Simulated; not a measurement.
# Zn2AlSe, Hartree-Fock: a self-consistent calculation at fixed positions

Program: an electronic-structure code (development build), plane waves with its own PAW datasets. The cell is a known structure type with other elements put in, then strained and with its atoms displaced. It was generated, and needn't be a real material.

## Input

Lengths are in Å, energies in eV and positions fractional. Keys for the starting density, mixing and convergence are left out.

```yaml
crystal:
  lattice:
    - [0.035497, 3.161011, 3.253642]
    - [3.238023, 0.02013, 3.26901]
    - [3.227951, 3.166306, 0.030202]
  atoms:
    - { symbol: Zn, position: [0.232577, 0.285082, 0.242472] }
    - { symbol: Zn, position: [0.852117, 0.690225, 0.714537] }
    - { symbol: Al, position: [0.067414, 0.033337, 0.901187] }
    - { symbol: Se, position: [0.505933, 0.509217, 0.512322] }
kpoints:
  mp_grid: { grid: [3, 3, 3], shift: [0, 0, 0] }
magnetization:
  spin_polarized: false
scf:
  occupations: { method: fermi_dirac }
hamiltonian:
  pseudopotentials: { kind: paw }
  xc: hf
basis:
  ecutwfc: 420
```

## Result

The hybrid ran on the mesh above. Its free energy and density were then corrected to a 5×5×5 mesh, by adding the change that a PBE run showed between the two meshes.

- Free energy: -12511.9162 eV per cell, -3127.9790 eV per atom (its zero depends on the PAW datasets)
- Valence electrons: 43
- k-points at the start of the run: 14
- Spin: not polarised

Electrons near each atom are the smooth valence density's integral over a sphere (radii in Å: Zn 1.40, Al 1.40, Se 1.40). The spheres may overlap, only waves up to 11 Å⁻¹ are summed, and the values aren't ionic charges.

| Atom | Electrons |
|---|---|
| Zn 1 | 11.26 |
| Zn 2 | 11.29 |
| Al 3 | 2.09 |
| Se 4 | 15.08 |

Long-wave Fourier components of the smooth valence density, as its integral over the cell times exp(-iG·r), in electrons:

| h k l | d, Å | Re | Im |
|---|---|---|---|
| 1 1 1 | 3.733 | -10.8 | 2.10 |
| 0 1 0 | 3.701 | -16.7 | 0.05 |
| 0 0 1 | 3.687 | -13.0 | 1.28 |
| 1 0 0 | 3.679 | -4.65 | -1.73 |
| 1 1 0 | 3.246 | -5.38 | 1.77 |
| 0 1 1 | 3.215 | -4.11 | -4.66 |
| 1 0 1 | 3.154 | -4.84 | 1.08 |
| 1 2 1 | 2.300 | 22.4 | -1.69 |
| 1 0 -1 | 2.268 | 20.5 | -4.52 |
| 2 1 1 | 2.267 | 21.2 | -6.02 |
| 1 1 2 | 2.260 | 22.6 | -1.11 |
| 0 1 -1 | 2.257 | 22.5 | -0.49 |
| 1 -1 0 | 2.242 | 19.1 | -3.50 |
| 2 2 1 | 1.962 | -6.58 | 1.74 |

This state isn't known to be the ground state.
